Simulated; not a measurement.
# S6SmCs2Li, PBE +U: a self-consistent calculation at fixed positions

Program: an electronic-structure code (development build), plane waves with its own PAW datasets. The cell is a known structure type with other elements put in, at an estimated volume. It was generated, and needn't be a real material.

## Input

Lengths are in Å, energies in eV and positions fractional. Keys for the starting density, mixing and convergence are left out.

```yaml
crystal:
  lattice:
    - [0.0, 4.881695, 4.881695]
    - [4.881695, 0.0, 4.881695]
    - [4.881695, 4.881695, 0.0]
  atoms:
    - { symbol: S, position: [0.75, 0.25, 0.25] }
    - { symbol: S, position: [0.25, 0.75, 0.25] }
    - { symbol: S, position: [0.25, 0.75, 0.75] }
    - { symbol: S, position: [0.75, 0.25, 0.75] }
    - { symbol: S, position: [0.25, 0.25, 0.75] }
    - { symbol: S, position: [0.75, 0.75, 0.25] }
    - { symbol: Sm, position: [0.0, 0.0, 0.0], spin: 5.0 }
    - { symbol: Cs, position: [0.25, 0.25, 0.25] }
    - { symbol: Cs, position: [0.75, 0.75, 0.75] }
    - { symbol: Li, position: [0.5, 0.5, 0.5] }
kpoints:
  mp_grid: { grid: [3, 3, 3], shift: [0.0, 0.0, 0.0] }
magnetization:
  spin_polarized: true
scf:
  occupations: { method: tetrahedron }
hamiltonian:
  pseudopotentials: { kind: paw }
  xc: pbe
  hubbard:
    projectors: all-electron-ortho-atomic
    sites: [{ species: Sm, l: f, u: 3.67, j: 0.61 }]
basis:
  ecutwfc: 420
```

## Result

- Free energy: -25205.3631 eV per cell, -2520.5363 eV per atom (its zero depends on the PAW datasets)
- Valence electrons: 73
- k-points at the start of the run: 14 (the crystal's symmetry wasn't imposed)
- Spin: collinear
- Total spin moment of the cell: about 3.8 μB

Electrons near each atom are the smooth valence density's integral over a sphere (radii in Å: S 1.32, Sm 1.40, Cs 1.40, Li 1.40). The spheres may overlap, only waves up to 11 Å⁻¹ are summed, and the values aren't ionic charges. The spin moments are the program's own, from other spheres that don't overlap.

| Atom | Electrons | Spin moment, μB |
|---|---|---|
| S 1 | 5.19 | -0.18 |
| S 2 | 5.19 | -0.11 |
| S 3 | 5.19 | -0.18 |
| S 4 | 5.19 | -0.11 |
| S 5 | 5.19 | -0.11 |
| S 6 | 5.19 | -0.11 |
| Sm 7 | 14.32 | 4.82 |
| Cs 8 | 6.74 | -0.01 |
| Cs 9 | 6.74 | -0.01 |
| Li 10 | 3.10 | -0.02 |

Eigenvalues of the Hubbard occupation matrices (spin up; spin down):

- Sm 7 4f: 0.00 0.39 0.85 0.85 1.00 1.00 1.00; 0.00 0.01 0.01 0.01 0.03 0.03 0.04

Long-wave Fourier components of the smooth valence density, as its integral over the cell times exp(-iG·r), in electrons:

| h k l | d, Å | Re | Im |
|---|---|---|---|
| 0 0 1 | 5.637 | 10.6 | 0.00 |
| 0 1 0 | 5.637 | 10.5 | 0.00 |
| 1 0 0 | 5.637 | 10.6 | 0.00 |
| 1 1 1 | 5.637 | 10.6 | 0.00 |
| 0 1 1 | 4.882 | 11.9 | 0.00 |
| 1 0 1 | 4.882 | 11.9 | 0.00 |
| 1 1 0 | 4.882 | 11.9 | 0.00 |
| 0 1 -1 | 3.452 | 13.0 | 0.00 |
| 1 0 -1 | 3.452 | 13.1 | 0.00 |
| 1 1 2 | 3.452 | 13.1 | 0.00 |
| 1 2 1 | 3.452 | 13.1 | 0.00 |
| 1 -1 0 | 3.452 | 13.1 | 0.00 |
| 2 1 1 | 3.452 | 13.0 | 0.00 |
| 1 1 -1 | 2.944 | 6.61 | 0.00 |

This state isn't known to be the ground state. An open f shell has many self-consistent states, and a run often ends in a higher one.
